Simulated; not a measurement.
# La2Sb2Sn2Li2Mg2Pd2, a composed functional: a self-consistent calculation at fixed positions

Program: an electronic-structure code (development build), plane waves with its own PAW datasets. The cell is a stack of two films. It was generated, and needn't be a real material.

## Input

Lengths are in Å, energies in eV and positions fractional. Keys for the starting density, mixing and convergence are left out.

```yaml
crystal:
  lattice:
    - [4.690427, -0.008838, -0.058298]
    - [2.337559, 4.047665, -0.052468]
    - [-0.202209, -0.093392, 16.196944]
  atoms:
    - { symbol: La, position: [0.815077, 0.361548, 0.182168] }
    - { symbol: La, position: [0.110218, 0.660302, 0.404643] }
    - { symbol: Sb, position: [0.119618, 0.671176, 0.062276] }
    - { symbol: Sb, position: [0.466996, 0.937199, 0.309128] }
    - { symbol: Sn, position: [0.382379, 0.712992, 0.717981] }
    - { symbol: Sn, position: [0.71471, 0.060836, 0.9622] }
    - { symbol: Li, position: [0.947274, 0.433365, 0.658997] }
    - { symbol: Li, position: [0.451932, 0.726824, 0.902329] }
    - { symbol: Mg, position: [0.640888, 0.079951, 0.599602] }
    - { symbol: Mg, position: [0.027793, 0.40326, 0.818794] }
    - { symbol: Pd, position: [0.292082, 0.755878, 0.555702] }
    - { symbol: Pd, position: [0.73742, 0.046942, 0.770361] }
kpoints:
  mp_grid: { grid: [5, 5, 2], shift: [0.0, 0.0, 0.0] }
magnetization:
  spin_polarized: false
scf:
  occupations: { method: fermi_dirac }
  lower_state_search: "off"
hamiltonian:
  pseudopotentials: { kind: paw }
  xc: { exchange: r2scan, correlation: pbe }
basis:
  ecutwfc: 500
```

## Result

- Free energy: -55840.9820 eV per cell, -4653.4152 eV per atom (its zero depends on the PAW datasets)
- Energy extrapolated to zero smearing: -55840.8992 eV per cell
- Valence electrons: 142
- k-points at the start of the run: 26
- Spin: not polarised

Electrons near each atom are the smooth valence density's integral over a sphere (radii in Å: La 1.40, Sb 1.40, Sn 1.40, Li 1.40, Mg 1.40, Pd 1.40). The spheres may overlap, only waves up to 11 Å⁻¹ are summed, and the values aren't ionic charges.

| Atom | Electrons |
|---|---|
| La 1 | 8.11 |
| La 2 | 8.23 |
| Sb 3 | 13.29 |
| Sb 4 | 13.33 |
| Sn 5 | 12.36 |
| Sn 6 | 12.33 |
| Li 7 | 2.80 |
| Li 8 | 2.71 |
| Mg 9 | 8.91 |
| Mg 10 | 8.89 |
| Pd 11 | 17.35 |
| Pd 12 | 17.32 |

Long-wave Fourier components of the smooth valence density, as its integral over the cell times exp(-iG·r), in electrons:

| h k l | d, Å | Re | Im |
|---|---|---|---|
| 0 0 1 | 16.192 | -2.97 | 24.3 |
| 0 0 2 | 8.096 | -10.3 | -6.20 |
| 0 0 3 | 5.397 | 8.22 | -5.48 |
| 1 0 0 | 4.066 | -7.59 | 0.26 |
| 0 1 0 | 4.052 | 17.3 | 23.5 |
| 1 1 0 | 4.052 | 14.2 | 19.7 |
| 0 0 4 | 4.048 | 12.8 | -27.2 |
| 1 0 -1 | 3.958 | 25.4 | 21.1 |
| 1 1 -1 | 3.956 | 5.08 | 0.29 |
| 0 1 -1 | 3.941 | -7.05 | -21.7 |
| 1 0 1 | 3.929 | 5.86 | 14.8 |
| 0 1 1 | 3.920 | -1.44 | -6.93 |
| 1 1 1 | 3.905 | -17.5 | 25.1 |
| 1 1 -2 | 3.664 | 12.5 | 38.8 |

This state isn't known to be the ground state.
